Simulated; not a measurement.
# Y2Ge2Se10, r2SCAN: a self-consistent calculation at fixed positions

Program: an electronic-structure code (development build), plane waves with its own PAW datasets. The cell is a known structure type with other elements put in, then strained and with its atoms displaced. It was generated, and needn't be a real material.

## Input

Lengths are in Å, energies in eV and positions fractional. Keys for the starting density, mixing and convergence are left out.

```yaml
crystal:
  lattice:
    - [6.627642, 0.015352, 0.023821]
    - [0.01586, 6.763346, 0.050285]
    - [-2.723884, 0.055613, 8.641088]
  atoms:
    - { symbol: "Y", position: [0.207022, 0.455224, 0.519509] }
    - { symbol: "Y", position: [0.78935, 0.998163, 0.442499] }
    - { symbol: Ge, position: [0.812436, 0.504761, 0.682112] }
    - { symbol: Ge, position: [0.211822, 0.987988, 0.318787] }
    - { symbol: Se, position: [0.252636, 0.541147, 0.035636] }
    - { symbol: Se, position: [0.733754, 0.983837, 0.934506] }
    - { symbol: Se, position: [0.606684, 0.526313, 0.839478] }
    - { symbol: Se, position: [0.437671, 0.99585, 0.154604] }
    - { symbol: Se, position: [0.028128, 0.790885, 0.712391] }
    - { symbol: Se, position: [0.932877, 0.272808, 0.255993] }
    - { symbol: Se, position: [0.974023, 0.225941, 0.68535] }
    - { symbol: Se, position: [0.044418, 0.710308, 0.319965] }
    - { symbol: Se, position: [0.605335, 0.586503, 0.460522] }
    - { symbol: Se, position: [0.380616, 0.084527, 0.543955] }
kpoints:
  mp_grid: { grid: [3, 3, 2], shift: [0.0, 0.0, 0.5] }
magnetization:
  spin_polarized: false
scf:
  occupations: { method: gaussian, width: 0.0103 }
  lower_state_search: "off"
hamiltonian:
  pseudopotentials: { kind: paw }
  xc: r2scan
basis:
  ecutwfc: 500
```

## Result

- Free energy: -71110.5255 eV per cell, -5079.3232 eV per atom (its zero depends on the PAW datasets)
- Energy extrapolated to zero smearing: -71110.5255 eV per cell
- Valence electrons: 210
- k-points at the start of the run: 9
- Spin: not polarised

Electrons near each atom are the smooth valence density's integral over a sphere (radii in Å: Y 1.40, Ge 1.40, Se 1.40). The spheres may overlap, only waves up to 11 Å⁻¹ are summed, and the values aren't ionic charges.

| Atom | Electrons |
|---|---|
| Y 1 | 8.90 |
| Y 2 | 8.81 |
| Ge 3 | 13.75 |
| Ge 4 | 13.48 |
| Se 5 | 14.51 |
| Se 6 | 14.51 |
| Se 7 | 14.88 |
| Se 8 | 14.86 |
| Se 9 | 15.00 |
| Se 10 | 15.01 |
| Se 11 | 15.34 |
| Se 12 | 15.34 |
| Se 13 | 15.29 |
| Se 14 | 15.32 |

Long-wave Fourier components of the smooth valence density, as its integral over the cell times exp(-iG·r), in electrons:

| h k l | d, Å | Re | Im |
|---|---|---|---|
| 0 0 1 | 8.650 | -30.2 | 0.99 |
| 0 1 0 | 6.763 | 1.21 | 6.49 |
| 1 0 0 | 6.328 | 19.5 | 3.64 |
| 1 0 -1 | 6.033 | 14.2 | 0.33 |
| 0 1 1 | 5.366 | 1.19 | -18.9 |
| 0 1 -1 | 5.290 | -0.98 | 28.2 |
| 1 1 0 | 4.641 | -0.17 | -12.9 |
| 1 -1 0 | 4.601 | -7.63 | -7.07 |
| 1 0 1 | 4.508 | -43.8 | 6.12 |
| 1 -1 -1 | 4.506 | -15.8 | 5.26 |
| 1 1 -1 | 4.498 | 6.43 | 16.3 |
| 0 0 2 | 4.325 | -11.4 | 1.56 |
| 1 0 -2 | 4.199 | -28.2 | -4.90 |
| 1 1 1 | 3.776 | 5.54 | 29.8 |

This state isn't known to be the ground state.
